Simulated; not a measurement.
# S8Sc4Mn2, PBE: a self-consistent calculation at fixed positions

Program: an electronic-structure code (development build), plane waves with its own PAW datasets. The cell is strained, with displaced atoms. It was generated, and needn't be a real material.

## Input

Lengths are in Å, energies in eV and positions fractional. Keys for the starting density, mixing and convergence are left out.

```yaml
crystal:
  lattice:
    - [0.02598, 5.138127, 5.205524]
    - [5.410721, -0.174417, 5.405921]
    - [5.208272, 5.136076, 0.028031]
  atoms:
    - { symbol: S, position: [0.255178, 0.252332, 0.255549] }
    - { symbol: S, position: [0.266177, 0.747524, 0.741804] }
    - { symbol: S, position: [0.250258, 0.261257, 0.729226] }
    - { symbol: S, position: [0.731706, 0.272572, 0.739503] }
    - { symbol: S, position: [0.726481, 0.256115, 0.256515] }
    - { symbol: S, position: [0.732818, 0.746624, 0.745686] }
    - { symbol: S, position: [0.25782, 0.730454, 0.269043] }
    - { symbol: S, position: [0.738128, 0.744408, 0.276061] }
    - { symbol: Sc, position: [0.502178, 0.499021, 0.496954] }
    - { symbol: Sc, position: [0.998292, 0.505002, 0.49633] }
    - { symbol: Sc, position: [0.505308, 0.502263, 0.983426] }
    - { symbol: Sc, position: [0.514009, 0.99246, 0.495854] }
    - { symbol: Mn, position: [0.115247, 0.136241, 0.127346] }
    - { symbol: Mn, position: [0.87901, 0.866963, 0.875936] }
kpoints:
  mp_grid: { grid: [3, 3, 3], shift: [0.5, 0.5, 0.5] }
magnetization:
  spin_polarized: false
scf:
  occupations: { method: fermi_dirac }
  lower_state_search: "off"
hamiltonian:
  pseudopotentials: { kind: paw }
  xc: pbe
basis:
  ecutwfc: 420
```

## Result

- Free energy: -23573.5207 eV per cell, -1683.8229 eV per atom (its zero depends on the PAW datasets)
- Energy extrapolated to zero smearing: -23573.1821 eV per cell
- Valence electrons: 122
- k-points at the start of the run: 14
- Spin: not polarised

Electrons near each atom are the smooth valence density's integral over a sphere (radii in Å: S 1.32, Sc 1.40, Mn 1.40). The spheres may overlap, only waves up to 11 Å⁻¹ are summed, and the values aren't ionic charges.

| Atom | Electrons |
|---|---|
| S 1 | 5.41 |
| S 2 | 5.44 |
| S 3 | 5.40 |
| S 4 | 5.41 |
| S 5 | 5.45 |
| S 6 | 5.46 |
| S 7 | 5.38 |
| S 8 | 5.46 |
| Sc 9 | 9.70 |
| Sc 10 | 9.61 |
| Sc 11 | 9.63 |
| Sc 12 | 9.65 |
| Mn 13 | 14.26 |
| Mn 14 | 14.21 |

Long-wave Fourier components of the smooth valence density, as its integral over the cell times exp(-iG·r), in electrons:

| h k l | d, Å | Re | Im |
|---|---|---|---|
| 0 1 0 | 6.308 | -3.07 | 0.66 |
| 1 1 1 | 6.035 | 0.83 | 0.41 |
| 1 0 0 | 5.998 | -1.71 | 1.57 |
| 0 0 1 | 5.995 | -2.69 | 0.20 |
| 0 1 1 | 5.291 | -1.62 | -1.87 |
| 1 1 0 | 5.286 | -0.40 | -0.19 |
| 1 0 1 | 5.220 | 1.11 | -1.34 |
| 1 2 1 | 3.821 | -23.3 | 0.87 |
| 1 -1 0 | 3.778 | 23.3 | 1.15 |
| 0 1 -1 | 3.775 | 23.5 | 0.05 |
| 1 0 -1 | 3.663 | 23.1 | 0.90 |
| 1 1 2 | 3.657 | -23.1 | 1.63 |
| 2 1 1 | 3.657 | -23.0 | 0.64 |
| 0 2 1 | 3.264 | -30.4 | 0.33 |

This state isn't known to be the ground state.
